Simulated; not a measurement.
# Pb4Li2, r2SCAN: a self-consistent calculation at fixed positions

Program: an electronic-structure code (development build), plane waves with its own PAW datasets. The cell is a known structure type with other elements put in, then strained and with its atoms displaced. It was generated, and needn't be a real material.

## Input

Lengths are in Å, energies in eV and positions fractional. Keys for the starting density, mixing and convergence are left out.

```yaml
crystal:
  lattice:
    - [4.765568, 0.001915, 0.030177]
    - [-2.381125, 3.950212, -0.013707]
    - [0.047732, 0.002524, 7.572604]
  atoms:
    - { symbol: Pb, position: [0.33888, 0.656876, 0.425043] }
    - { symbol: Pb, position: [0.678066, 0.345106, 0.96636] }
    - { symbol: Pb, position: [0.34066, 0.651193, 0.973407] }
    - { symbol: Pb, position: [0.643051, 0.363944, 0.508194] }
    - { symbol: Li, position: [0.007772, 0.993357, 0.259694] }
    - { symbol: Li, position: [0.981391, 0.940106, 0.748365] }
kpoints:
  mp_grid: { grid: [5, 5, 3], shift: [0.5, 0.0, 0.0] }
magnetization:
  spin_polarized: false
scf:
  occupations: { method: fermi_dirac }
  lower_state_search: "off"
hamiltonian:
  pseudopotentials: { kind: paw }
  xc: r2scan
basis:
  ecutwfc: 500
```

## Result

- Free energy: -48091.2697 eV per cell, -8015.2116 eV per atom (its zero depends on the PAW datasets)
- Energy extrapolated to zero smearing: -48091.2219 eV per cell
- Valence electrons: 62
- k-points at the start of the run: 38
- Spin: not polarised

Electrons near each atom are the smooth valence density's integral over a sphere (radii in Å: Pb 1.40, Li 1.40). The spheres may overlap, only waves up to 11 Å⁻¹ are summed, and the values aren't ionic charges.

| Atom | Electrons |
|---|---|
| Pb 1 | 12.30 |
| Pb 2 | 12.31 |
| Pb 3 | 12.31 |
| Pb 4 | 12.29 |
| Li 5 | 2.51 |
| Li 6 | 2.51 |

Long-wave Fourier components of the smooth valence density, as its integral over the cell times exp(-iG·r), in electrons:

| h k l | d, Å | Re | Im |
|---|---|---|---|
| 0 0 1 | 7.572 | 0.74 | -0.32 |
| 1 0 0 | 4.082 | -16.5 | 0.08 |
| 1 -1 0 | 4.079 | -10.2 | -0.87 |
| 0 1 0 | 3.951 | -18.4 | 1.50 |
| 0 0 2 | 3.786 | 27.6 | 13.5 |
| 1 0 1 | 3.610 | -3.53 | 0.44 |
| 1 -1 1 | 3.607 | 1.93 | 2.21 |
| 1 0 -1 | 3.577 | 5.60 | -0.03 |
| 1 -1 -1 | 3.576 | -7.50 | 2.07 |
| 0 1 1 | 3.504 | 3.37 | -0.10 |
| 0 1 -1 | 3.502 | -3.26 | 0.17 |
| 1 0 2 | 2.792 | -11.4 | -2.78 |
| 1 -1 2 | 2.790 | -17.3 | -6.08 |
| 1 -1 -2 | 2.761 | -6.34 | 2.34 |

This state isn't known to be the ground state.
